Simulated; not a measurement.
# Ag2Co2S4, a composed functional: a self-consistent calculation at fixed positions

Program: an electronic-structure code (development build), plane waves with its own PAW datasets. The cell is a known structure type with other elements put in, at an estimated volume. It was generated, and needn't be a real material.

## Input

Lengths are in Å, energies in eV and positions fractional. Keys for the starting density, mixing and convergence are left out.

```yaml
crystal:
  lattice:
    - [0.0, 5.49740543, 0.0]
    - [5.49740543, 0.0, 0.0]
    - [2.74870271, 2.74870271, -4.91061954]
  atoms:
    - { symbol: Ag, position: [0.0, 0.0, 0.0] }
    - { symbol: Ag, position: [0.75, 0.25, 0.5] }
    - { symbol: Co, position: [0.5, 0.5, 0.0] }
    - { symbol: Co, position: [0.25, 0.75, 0.5] }
    - { symbol: S, position: [0.375, 0.405, 0.75] }
    - { symbol: S, position: [0.595, 0.125, 0.25] }
    - { symbol: S, position: [0.875, 0.845, 0.75] }
    - { symbol: S, position: [0.155, 0.625, 0.25] }
kpoints:
  mp_grid: { grid: [4, 4, 4], shift: [0.0, 0.0, 0.5] }
magnetization:
  spin_polarized: false
scf:
  occupations: { method: fermi_dirac }
  lower_state_search: "off"
hamiltonian:
  pseudopotentials: { kind: paw }
  xc:
    exchange: { pbe: { weight: 1.0, kappa: 1.141, mu: 0.2139 } }
    correlation: pbe
basis:
  ecutwfc: 420
```

## Result

- Free energy: -29047.3033 eV per cell, -3630.9129 eV per atom (its zero depends on the PAW datasets)
- Energy extrapolated to zero smearing: -29047.1727 eV per cell
- Valence electrons: 96
- k-points at the start of the run: 11
- Spin: not polarised

Electrons near each atom are the smooth valence density's integral over a sphere (radii in Å: Ag 1.40, Co 1.39, S 1.32). The spheres may overlap, only waves up to 11 Å⁻¹ are summed, and the values aren't ionic charges.

| Atom | Electrons |
|---|---|
| Ag 1 | 18.27 |
| Ag 2 | 18.27 |
| Co 3 | 16.97 |
| Co 4 | 16.97 |
| S 5 | 5.52 |
| S 6 | 5.52 |
| S 7 | 5.52 |
| S 8 | 5.52 |

Long-wave Fourier components of the smooth valence density, as its integral over the cell times exp(-iG·r), in electrons:

| h k l | d, Å | Re | Im |
|---|---|---|---|
| 0 1 1 | 4.797 | -0.10 | -0.10 |
| 1 0 1 | 4.797 | -0.10 | 0.10 |
| 0 1 0 | 4.797 | -0.10 | 0.10 |
| 1 0 0 | 4.797 | -0.10 | -0.10 |
| 1 1 2 | 3.048 | 50.7 | -10.4 |
| 1 -1 1 | 3.048 | 50.7 | 10.4 |
| 1 -1 -1 | 3.048 | 50.7 | -10.4 |
| 1 1 0 | 3.048 | 50.7 | 10.4 |
| 0 1 2 | 2.813 | 0.52 | -0.52 |
| 0 1 -1 | 2.813 | 0.52 | 0.52 |
| 1 0 2 | 2.813 | 0.52 | 0.52 |
| 1 0 -1 | 2.813 | 0.52 | -0.52 |
| 0 2 1 | 2.749 | 39.0 | 0.00 |
| 2 0 1 | 2.749 | 39.0 | 0.00 |

This state isn't known to be the ground state.
